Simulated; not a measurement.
# Eu2N2Cl2C, PBE: a self-consistent calculation at fixed positions

Program: an electronic-structure code (development build), plane waves with its own PAW datasets. The cell matches entry 1534562 of the Crystallography Open Database, at 1.024 times its volume per atom.

## Input

Lengths are in Å, energies in eV and positions fractional. Keys for the starting density, mixing and convergence are left out.

```yaml
crystal:
  lattice:
    - [0.0, 4.263968, 0.0]
    - [4.84874, -2.131984, 0.0]
    - [1.013508, 0.0, -7.209684]
  atoms:
    - { symbol: Eu, position: [0.31846, 0.63692, 0.26961] }
    - { symbol: Eu, position: [0.68154, 0.36308, 0.73039] }
    - { symbol: "N", position: [0.1163, 0.2326, 0.5527] }
    - { symbol: "N", position: [0.8837, 0.7674, 0.4473] }
    - { symbol: Cl, position: [0.3705, 0.741, 0.8504] }
    - { symbol: Cl, position: [0.6295, 0.259, 0.1496] }
    - { symbol: C, position: [0.0, 0.0, 0.5] }
kpoints:
  mp_grid: { grid: [5, 4, 3], shift: [0.5, 0.0, 0.0] }
magnetization:
  spin_polarized: false
scf:
  occupations: { method: fermi_dirac }
  lower_state_search: "off"
hamiltonian:
  pseudopotentials: { kind: paw }
  xc: pbe
basis:
  ecutwfc: 420
```

## Result

- Free energy: -20707.2912 eV per cell, -2958.1845 eV per atom (its zero depends on the PAW datasets)
- Energy extrapolated to zero smearing: -20706.3769 eV per cell
- Valence electrons: 62
- k-points at the start of the run: 31
- Spin: not polarised

Electrons near each atom are the smooth valence density's integral over a sphere (radii in Å: Eu 1.40, N 1.02, Cl 1.28, C 1.06). The spheres may overlap, only waves up to 11 Å⁻¹ are summed, and the values aren't ionic charges.

| Atom | Electrons |
|---|---|
| Eu 1 | 14.74 |
| Eu 2 | 14.74 |
| N 3 | 5.30 |
| N 4 | 5.30 |
| Cl 5 | 6.24 |
| Cl 6 | 6.24 |
| C 7 | 5.17 |

Long-wave Fourier components of the smooth valence density, as its integral over the cell times exp(-iG·r), in electrons:

| h k l | d, Å | Re | Im |
|---|---|---|---|
| 0 0 1 | 7.210 | -8.84 | 0.00 |
| 0 1 0 | 4.801 | -13.8 | 0.00 |
| 0 1 1 | 4.281 | 11.2 | 0.00 |
| 1 0 0 | 3.897 | -7.47 | 0.00 |
| 1 -1 0 | 3.897 | -7.47 | 0.00 |
| 0 1 -1 | 3.762 | -14.4 | 0.00 |
| 0 0 2 | 3.605 | -15.7 | 0.00 |
| 1 0 1 | 3.512 | -23.5 | 0.00 |
| 1 -1 -1 | 3.512 | -23.5 | 0.00 |
| 1 0 -1 | 3.350 | 2.82 | 0.00 |
| 1 -1 1 | 3.350 | 2.82 | 0.00 |
| 0 1 2 | 3.097 | 0.38 | 0.00 |
| 1 0 2 | 2.724 | 19.6 | 0.00 |
| 1 -1 -2 | 2.724 | 19.6 | 0.00 |

This state isn't known to be the ground state.
